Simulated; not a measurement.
# DyBr3Cs, PBE +U: a self-consistent calculation at fixed positions

Program: an electronic-structure code (development build), plane waves with its own PAW datasets. The cell is a known structure type with other elements put in, at an estimated volume. It was generated, and needn't be a real material.

## Input

Lengths are in Å, energies in eV and positions fractional. Keys for the starting density, mixing and convergence are left out.

```yaml
crystal:
  lattice:
    - [5.91191076, 0.0, 0.0]
    - [0.0, 5.91191076, 0.0]
    - [0.0, 0.0, 5.91191076]
  atoms:
    - { symbol: Dy, position: [0.0, 0.0, 0.0], spin: 4.0 }
    - { symbol: Br, position: [0.5, 0.0, 0.0] }
    - { symbol: Br, position: [0.0, 0.5, 0.0] }
    - { symbol: Br, position: [0.0, 0.0, 0.5] }
    - { symbol: Cs, position: [0.5, 0.5, 0.5] }
kpoints:
  mp_grid: { grid: [3, 3, 3], shift: [0.5, 0.5, 0.5] }
magnetization:
  spin_polarized: true
scf:
  occupations: { method: fermi_dirac }
hamiltonian:
  pseudopotentials: { kind: paw }
  xc: pbe
  hubbard:
    projectors: all-electron-ortho-atomic
    sites: [{ species: Dy, l: f, u_eff: 6.14 }]
basis:
  ecutwfc: 420
```

## Result

- Free energy: -24634.7160 eV per cell, -4926.9432 eV per atom (its zero depends on the PAW datasets)
- Energy extrapolated to zero smearing: -24634.7160 eV per cell
- Valence electrons: 50
- k-points at the start of the run: 14 (the crystal's symmetry wasn't imposed)
- Spin: collinear
- Total spin moment of the cell: about 4.0 μB

Electrons near each atom are the smooth valence density's integral over a sphere (radii in Å: Dy 1.40, Br 1.40, Cs 1.40). The spheres may overlap, only waves up to 11 Å⁻¹ are summed, and the values aren't ionic charges. The spin moments are the program's own, from other spheres that don't overlap.

| Atom | Electrons | Spin moment, μB |
|---|---|---|
| Dy 1 | 17.92 | 3.99 |
| Br 2 | 6.11 | -0.01 |
| Br 3 | 6.11 | -0.01 |
| Br 4 | 6.11 | -0.01 |
| Cs 5 | 6.66 | 0.00 |

Eigenvalues of the Hubbard occupation matrices (spin up; spin down):

- Dy 1 4f: 1.00 1.00 1.00 1.00 1.00 1.00 1.00; 0.00 0.00 0.00 0.00 0.99 0.99 0.99

Long-wave Fourier components of the smooth valence density, as its integral over the cell times exp(-iG·r), in electrons:

| h k l | d, Å | Re | Im |
|---|---|---|---|
| 0 0 1 | 5.912 | 16.5 | 0.00 |
| 0 1 0 | 5.912 | 16.5 | 0.00 |
| 1 0 0 | 5.912 | 16.5 | 0.00 |
| 0 1 1 | 4.180 | 15.6 | 0.00 |
| 0 1 -1 | 4.180 | 15.6 | 0.00 |
| 1 0 1 | 4.180 | 15.6 | 0.00 |
| 1 0 -1 | 4.180 | 15.6 | 0.00 |
| 1 1 0 | 4.180 | 15.6 | 0.00 |
| 1 -1 0 | 4.180 | 15.6 | 0.00 |
| 1 1 1 | 3.413 | -0.61 | 0.00 |
| 1 1 -1 | 3.413 | -0.61 | 0.00 |
| 1 -1 1 | 3.413 | -0.61 | 0.00 |
| 1 -1 -1 | 3.413 | -0.61 | 0.00 |
| 0 0 2 | 2.956 | 24.1 | 0.00 |

This state isn't known to be the ground state. An open f shell has many self-consistent states, and a run often ends in a higher one.
